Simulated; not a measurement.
# Hf2Te2Ge2, HSE06: a self-consistent calculation at fixed positions

Program: an electronic-structure code (development build), plane waves with its own PAW datasets. The cell is strained, with displaced atoms. It was generated, and needn't be a real material.

## Input

Lengths are in Å, energies in eV and positions fractional. Keys for the starting density, mixing and convergence are left out.

```yaml
crystal:
  lattice:
    - [3.832099, 0.012205, 0.029196]
    - [0.012205, 3.81416, -0.010137]
    - [0.064126, -0.022264, 8.44121]
  atoms:
    - { symbol: Hf, position: [0.014103, 0.517522, 0.219574] }
    - { symbol: Hf, position: [0.528029, 0.049501, 0.750784] }
    - { symbol: Te, position: [0.016894, 0.530425, 0.619633] }
    - { symbol: Te, position: [0.47958, 0.994943, 0.374955] }
    - { symbol: Ge, position: [0.031341, 0.988214, 0.016062] }
    - { symbol: Ge, position: [0.481074, 0.496123, 0.00828] }
kpoints:
  mp_grid: { grid: [3, 3, 1], shift: [0, 0, 0] }
magnetization:
  spin_polarized: false
scf:
  occupations: { method: cold, width: 0.0421 }
hamiltonian:
  pseudopotentials: { kind: paw }
  xc: hse06
basis:
  ecutwfc: 420
```

## Result

The hybrid ran on the mesh above. Its free energy and density were then corrected to a 5×5×2 mesh, by adding the change that a PBE run showed between the two meshes.

- Free energy: -54007.0715 eV per cell, -9001.1786 eV per atom (its zero depends on the PAW datasets)
- Valence electrons: 112
- k-points at the start of the run: 5
- Spin: not polarised

Electrons near each atom are the smooth valence density's integral over a sphere (radii in Å: Hf 1.40, Te 1.40, Ge 1.40). The spheres may overlap, only waves up to 11 Å⁻¹ are summed, and the values aren't ionic charges.

| Atom | Electrons |
|---|---|
| Hf 1 | 24.18 |
| Hf 2 | 23.88 |
| Te 3 | 14.32 |
| Te 4 | 14.26 |
| Ge 5 | 13.31 |
| Ge 6 | 13.30 |

Long-wave Fourier components of the smooth valence density, as its integral over the cell times exp(-iG·r), in electrons:

| h k l | d, Å | Re | Im |
|---|---|---|---|
| 0 0 1 | 8.440 | 9.92 | -1.96 |
| 0 0 2 | 4.220 | -16.7 | -11.0 |
| 1 0 0 | 3.832 | 0.20 | -4.37 |
| 0 1 0 | 3.814 | -0.74 | -0.86 |
| 1 0 1 | 3.509 | -2.37 | -25.0 |
| 0 1 -1 | 3.483 | -10.3 | -22.2 |
| 1 0 -1 | 3.469 | 8.55 | 21.2 |
| 0 1 1 | 3.469 | 3.31 | 20.6 |
| 1 0 2 | 2.859 | 0.48 | -29.7 |
| 0 1 -2 | 2.837 | -3.56 | -19.2 |
| 0 1 2 | 2.822 | 1.04 | 27.0 |
| 1 0 -2 | 2.816 | 2.22 | 20.4 |
| 0 0 3 | 2.813 | 20.5 | -6.29 |
| 1 1 0 | 2.712 | -28.6 | 12.1 |

This state isn't known to be the ground state.
